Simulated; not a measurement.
# CsCdCl3, PBE: a self-consistent calculation at fixed positions

Program: an electronic-structure code (development build), plane waves with its own PAW datasets. The cell is a known structure type with other elements put in, at an estimated volume. It was generated, and needn't be a real material.

## Input

Lengths are in Å, energies in eV and positions fractional. Keys for the starting density, mixing and convergence are left out.

```yaml
crystal:
  lattice:
    - [5.371959, 0.0, 0.0]
    - [0.0, 5.371959, 0.0]
    - [0.0, 0.0, 5.371959]
  atoms:
    - { symbol: Cs, position: [0.0, 0.0, 0.0] }
    - { symbol: Cd, position: [0.5, 0.5, 0.5] }
    - { symbol: Cl, position: [0.0, 0.5, 0.5] }
    - { symbol: Cl, position: [0.5, 0.0, 0.5] }
    - { symbol: Cl, position: [0.5, 0.5, 0.0] }
kpoints:
  mp_grid: { grid: [4, 4, 4], shift: [0.0, 0.0, 0.0] }
magnetization:
  spin_polarized: false
scf:
  occupations: { method: gaussian, width: 0.0258 }
  lower_state_search: "off"
hamiltonian:
  pseudopotentials: { kind: paw }
  xc: pbe
basis:
  ecutwfc: 420
```

## Result

- Free energy: -17171.1553 eV per cell, -3434.2311 eV per atom (its zero depends on the PAW datasets)
- Energy extrapolated to zero smearing: -17171.1553 eV per cell
- Valence electrons: 50
- k-points at the start of the run: 10
- Spin: not polarised

Electrons near each atom are the smooth valence density's integral over a sphere (radii in Å: Cs 1.40, Cd 1.40, Cl 1.28). The spheres may overlap, only waves up to 11 Å⁻¹ are summed, and the values aren't ionic charges.

| Atom | Electrons |
|---|---|
| Cs 1 | 6.68 |
| Cd 2 | 18.50 |
| Cl 3 | 6.20 |
| Cl 4 | 6.20 |
| Cl 5 | 6.20 |

Long-wave Fourier components of the smooth valence density, as its integral over the cell times exp(-iG·r), in electrons:

| h k l | d, Å | Re | Im |
|---|---|---|---|
| 0 0 1 | 5.372 | -16.8 | 0.00 |
| 0 1 0 | 5.372 | -16.8 | 0.00 |
| 1 0 0 | 5.372 | -16.8 | 0.00 |
| 0 1 1 | 3.799 | 14.9 | 0.00 |
| 0 1 -1 | 3.799 | 14.9 | 0.00 |
| 1 0 1 | 3.799 | 14.9 | 0.00 |
| 1 0 -1 | 3.799 | 14.9 | 0.00 |
| 1 1 0 | 3.799 | 14.9 | 0.00 |
| 1 -1 0 | 3.799 | 14.9 | 0.00 |
| 1 1 1 | 3.102 | 0.58 | 0.00 |
| 1 1 -1 | 3.102 | 0.58 | 0.00 |
| 1 -1 1 | 3.102 | 0.58 | 0.00 |
| 1 -1 -1 | 3.102 | 0.58 | 0.00 |
| 0 0 2 | 2.686 | 23.6 | 0.00 |

This state isn't known to be the ground state.
